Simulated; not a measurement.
# V4Cl12, PBE: a self-consistent calculation at fixed positions

Program: an electronic-structure code (development build), plane waves with its own PAW datasets. The cell is a crystal's, with a point defect. It was generated, and needn't be a real material.

## Input

Lengths are in Å, energies in eV and positions fractional. Keys for the starting density, mixing and convergence are left out.

```yaml
crystal:
  lattice:
    - [6.150444, 3.391863, -5.849976]
    - [-3.25877, 5.471042, 0.039237]
    - [3.010157, 1.7237, 5.798978]
  atoms:
    - { symbol: V, position: [0.172622, 0.492611, 0.18438] }
    - { symbol: V, position: [0.622026, 0.013442, 0.593162] }
    - { symbol: Cl, position: [0.367233, 0.02095, 0.345192] }
    - { symbol: V, position: [0.816266, 0.456528, 0.792966] }
    - { symbol: Cl, position: [0.417461, 0.845726, 0.662741] }
    - { symbol: Cl, position: [0.93399, 0.310125, 0.1433] }
    - { symbol: Cl, position: [0.249616, 0.312296, 0.522446] }
    - { symbol: Cl, position: [0.757983, 0.806229, 0.984234] }
    - { symbol: Cl, position: [0.07443, 0.837355, 0.301702] }
    - { symbol: Cl, position: [0.541506, 0.349429, 0.833172] }
    - { symbol: Cl, position: [0.080739, 0.672104, 0.843664] }
    - { symbol: Cl, position: [0.603173, 0.175176, 0.341073] }
    - { symbol: Cl, position: [0.228501, 0.133785, 0.036704] }
    - { symbol: V, position: [0.732331, 0.647218, 0.497605] }
    - { symbol: Cl, position: [0.402206, 0.59191, 0.234223] }
    - { symbol: Cl, position: [0.937402, 0.145588, 0.711009] }
kpoints:
  mp_grid: { grid: [2, 3, 3], shift: [0.0, 0.5, 0.0] }
magnetization:
  spin_polarized: false
scf:
  occupations: { method: fermi_dirac }
  lower_state_search: "off"
hamiltonian:
  pseudopotentials: { kind: paw }
  xc: pbe
basis:
  ecutwfc: 420
```

## Result

- Free energy: -24606.3024 eV per cell, -1537.8939 eV per atom (its zero depends on the PAW datasets)
- Energy extrapolated to zero smearing: -24605.9970 eV per cell
- Valence electrons: 136
- k-points at the start of the run: 10
- Spin: not polarised

Electrons near each atom are the smooth valence density's integral over a sphere (radii in Å: V 1.40, Cl 1.28). The spheres may overlap, only waves up to 11 Å⁻¹ are summed, and the values aren't ionic charges.

| Atom | Electrons |
|---|---|
| V 1 | 11.92 |
| V 2 | 12.39 |
| Cl 3 | 6.20 |
| V 4 | 11.84 |
| Cl 5 | 6.19 |
| Cl 6 | 6.18 |
| Cl 7 | 6.10 |
| Cl 8 | 6.09 |
| Cl 9 | 6.09 |
| Cl 10 | 6.09 |
| Cl 11 | 6.11 |
| Cl 12 | 6.43 |
| Cl 13 | 6.09 |
| V 14 | 11.70 |
| Cl 15 | 6.23 |
| Cl 16 | 6.12 |

Long-wave Fourier components of the smooth valence density, as the integral over the cell of the density times exp(-iG·r), in electrons:

| h k l | d, Å | Re | Im |
|---|---|---|---|
| 1 0 0 | 9.026 | -1.48 | 7.24 |
| 0 0 1 | 6.676 | -9.89 | 1.79 |
| 0 1 0 | 6.365 | -8.81 | -2.49 |
| 1 0 -1 | 5.815 | 46.7 | -7.90 |
| 1 -1 0 | 5.278 | -11.3 | -0.35 |
| 1 1 0 | 5.129 | -19.7 | -0.28 |
| 1 0 1 | 5.009 | -7.67 | -11.9 |
| 0 1 -1 | 4.626 | -14.9 | -6.98 |
| 0 1 1 | 4.588 | -12.7 | -2.04 |
| 2 0 0 | 4.513 | -14.9 | -8.56 |
| 1 -1 -1 | 4.320 | -7.34 | 3.92 |
| 1 1 -1 | 4.267 | -2.67 | 0.82 |
| 2 0 -1 | 4.041 | 10.2 | 3.40 |
| 1 -1 1 | 3.981 | 9.39 | -4.42 |

This state isn't known to be the ground state.
